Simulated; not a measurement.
# LuNaS2, r2SCAN: a self-consistent calculation at fixed positions

Program: an electronic-structure code (development build), plane waves with its own PAW datasets. The cell is strained, with displaced atoms. It was generated, and needn't be a real material.

## Input

Lengths are in Å, energies in eV and positions fractional. Keys for the starting density, mixing and convergence are left out.

```yaml
crystal:
  lattice:
    - [3.824687, 0.013472, -0.033578]
    - [-1.900677, 3.321065, 0.045527]
    - [-0.06488, -2.162101, 6.490277]
  atoms:
    - { symbol: Lu, position: [0.556969, 0.003563, 0.481844] }
    - { symbol: Na, position: [0.953805, 0.982668, 0.956084] }
    - { symbol: S, position: [0.26362, 0.461981, 0.618937] }
    - { symbol: S, position: [0.653455, 0.407911, 0.234102] }
kpoints:
  mp_grid: { grid: [6, 6, 3], shift: [0.0, 0.0, 0.5] }
magnetization:
  spin_polarized: false
scf:
  occupations: { method: fermi_dirac }
  lower_state_search: "off"
hamiltonian:
  pseudopotentials: { kind: paw }
  xc: r2scan
basis:
  ecutwfc: 500
```

## Result

- Free energy: -18050.4073 eV per cell, -4512.6018 eV per atom (its zero depends on the PAW datasets)
- Energy extrapolated to zero smearing: -18050.4073 eV per cell
- Valence electrons: 46
- k-points at the start of the run: 56
- Spin: not polarised

Electrons near each atom are the smooth valence density's integral over a sphere (radii in Å: Lu 1.40, Na 1.40, S 1.32). The spheres may overlap, only waves up to 11 Å⁻¹ are summed, and the values aren't ionic charges.

| Atom | Electrons |
|---|---|
| Lu 1 | 23.31 |
| Na 2 | 8.25 |
| S 3 | 5.77 |
| S 4 | 5.48 |

Long-wave Fourier components of the smooth valence density, as its integral over the cell times exp(-iG·r), in electrons:

| h k l | d, Å | Re | Im |
|---|---|---|---|
| 0 0 1 | 6.508 | -17.8 | -2.09 |
| 1 0 0 | 3.275 | -12.4 | 7.73 |
| 1 -1 0 | 3.272 | -9.19 | 7.05 |
| 0 1 -1 | 3.271 | -7.87 | 1.15 |
| 0 0 2 | 3.254 | 20.6 | 3.92 |
| 0 1 0 | 3.166 | 19.1 | -2.00 |
| 1 0 -1 | 3.155 | 18.1 | -7.07 |
| 1 -1 1 | 3.108 | 17.8 | -2.64 |
| 1 -1 -1 | 2.768 | 24.5 | -10.1 |
| 1 0 1 | 2.740 | 24.7 | 2.51 |
| 0 1 -2 | 2.727 | 23.9 | -8.17 |
| 0 1 1 | 2.555 | -9.24 | 1.47 |
| 1 0 -2 | 2.540 | -4.25 | 4.95 |
| 1 -1 2 | 2.494 | -9.23 | 7.09 |

This state isn't known to be the ground state.
